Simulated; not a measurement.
# Ag4O4, a composed functional: a self-consistent calculation at fixed positions

Program: an electronic-structure code (development build), plane waves with its own PAW datasets. The cell is a known structure type with other elements put in, at an estimated volume, with no exact symmetry. It was generated, and needn't be a real material.

## Input

Lengths are in Å, energies in eV and positions fractional. Keys for the starting density, mixing and convergence are left out.

```yaml
crystal:
  lattice:
    - [5.73139416, -0.16960495, -0.07323664]
    - [-0.10080021, 3.47931631, 0.05845332]
    - [-1.68391134, 0.13596832, 5.39452435]
  atoms:
    - { symbol: Ag, position: [0.026056, 0.987339, 0.042119] }
    - { symbol: Ag, position: [0.015055, 0.489879, 0.509717] }
    - { symbol: Ag, position: [0.53027, 0.028409, 0.517536] }
    - { symbol: Ag, position: [0.491695, 0.472692, 0.041675] }
    - { symbol: O, position: [0.283537, 0.364637, 0.216993] }
    - { symbol: O, position: [0.673234, 0.848762, 0.236722] }
    - { symbol: O, position: [0.703561, 0.6812, 0.752366] }
    - { symbol: O, position: [0.286083, 0.187201, 0.755282] }
kpoints:
  mp_grid: { grid: [4, 5, 4], shift: [0.5, 0.5, 0.5] }
magnetization:
  spin_polarized: false
scf:
  occupations: { method: fermi_dirac }
  lower_state_search: "off"
hamiltonian:
  pseudopotentials: { kind: paw }
  xc: { exchange: { b88: 0.19, pbe: 0.81 }, correlation: lda }
basis:
  ecutwfc: 420
```

## Result

- Free energy: -32878.9980 eV per cell, -4109.8747 eV per atom (its zero depends on the PAW datasets)
- Energy extrapolated to zero smearing: -32878.9671 eV per cell
- Valence electrons: 100
- k-points at the start of the run: 40
- Spin: not polarised

Electrons near each atom are the smooth valence density's integral over a sphere (radii in Å: Ag 1.40, O 0.95). The spheres may overlap, only waves up to 11 Å⁻¹ are summed, and the values aren't ionic charges.

| Atom | Electrons |
|---|---|
| Ag 1 | 18.10 |
| Ag 2 | 18.00 |
| Ag 3 | 18.37 |
| Ag 4 | 19.05 |
| O 5 | 5.78 |
| O 6 | 5.69 |
| O 7 | 5.63 |
| O 8 | 5.63 |

Long-wave Fourier components of the smooth valence density, as its integral over the cell times exp(-iG·r), in electrons:

| h k l | d, Å | Re | Im |
|---|---|---|---|
| 1 0 0 | 5.445 | -6.33 | -2.60 |
| 0 0 1 | 5.370 | 0.80 | -5.54 |
| 1 0 -1 | 4.598 | 0.45 | -5.53 |
| 0 1 0 | 3.474 | -0.51 | -4.30 |
| 1 0 1 | 3.342 | -2.04 | -4.70 |
| 1 -1 0 | 2.991 | 13.4 | 0.54 |
| 0 1 1 | 2.960 | 0.73 | 2.05 |
| 0 1 -1 | 2.875 | -0.07 | 0.86 |
| 1 1 0 | 2.869 | -13.8 | 6.89 |
| 1 -1 -1 | 2.864 | 40.4 | 0.50 |
| 2 0 -1 | 2.802 | -0.14 | 9.47 |
| 1 0 -2 | 2.771 | 7.01 | -2.61 |
| 2 0 0 | 2.723 | 31.6 | -11.3 |
| 1 1 -1 | 2.687 | 36.0 | 6.17 |

This state isn't known to be the ground state.
